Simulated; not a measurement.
# NaScSe2, PBE: a self-consistent calculation at fixed positions

Program: an electronic-structure code (development build), plane waves with its own PAW datasets. The cell matches entry 7062019 of the Crystallography Open Database, at 0.993 times its volume per atom.

## Input

Lengths are in Å, energies in eV and positions fractional. Keys for the starting density, mixing and convergence are left out.

```yaml
crystal:
  lattice:
    - [1.954833, 3.38587, 0.0]
    - [-1.954833, 3.38587, 0.0]
    - [0.0, -2.257243, 6.886054]
  atoms:
    - { symbol: Na, position: [0.0, 0.0, 0.0] }
    - { symbol: Sc, position: [0.5, 0.5, 0.5] }
    - { symbol: Se, position: [0.23958, 0.23958, 0.71874] }
    - { symbol: Se, position: [0.76042, 0.76042, 0.28126] }
kpoints:
  mp_grid: { grid: [5, 5, 3], shift: [0.5, 0.5, 0.5] }
magnetization:
  spin_polarized: false
scf:
  occupations: { method: fermi_dirac, width: 0.0156 }
  lower_state_search: "off"
hamiltonian:
  pseudopotentials: { kind: paw }
  xc: pbe
basis:
  ecutwfc: 420
```

## Result

- Free energy: -14566.7417 eV per cell, -3641.6854 eV per atom (its zero depends on the PAW datasets)
- Energy extrapolated to zero smearing: -14566.7417 eV per cell
- Valence electrons: 52
- k-points at the start of the run: 24
- Spin: not polarised

Electrons near each atom are the smooth valence density's integral over a sphere (radii in Å: Na 1.40, Sc 1.40, Se 1.40). The spheres may overlap, only waves up to 11 Å⁻¹ are summed, and the values aren't ionic charges.

| Atom | Electrons |
|---|---|
| Na 1 | 8.24 |
| Sc 2 | 9.53 |
| Se 3 | 15.13 |
| Se 4 | 15.13 |

Long-wave Fourier components of the smooth valence density, as its integral over the cell times exp(-iG·r), in electrons:

| h k l | d, Å | Re | Im |
|---|---|---|---|
| 0 0 1 | 6.886 | -7.08 | 0.00 |
| 0 0 2 | 3.443 | -8.02 | 0.00 |
| 0 1 0 | 3.341 | 1.65 | 0.00 |
| 1 1 -1 | 3.341 | 1.65 | 0.00 |
| 1 0 0 | 3.341 | 1.65 | 0.00 |
| 0 1 -1 | 3.217 | -9.23 | 0.00 |
| 1 1 0 | 3.217 | -9.22 | 0.00 |
| 1 0 -1 | 3.217 | -9.23 | 0.00 |
| 0 1 1 | 2.832 | 32.7 | 0.00 |
| 1 1 -2 | 2.832 | 32.7 | 0.00 |
| 1 0 1 | 2.832 | 32.7 | 0.00 |
| 0 1 -2 | 2.619 | 7.11 | 0.00 |
| 1 1 1 | 2.619 | 7.10 | 0.00 |
| 1 0 -2 | 2.619 | 7.11 | 0.00 |

This state isn't known to be the ground state.
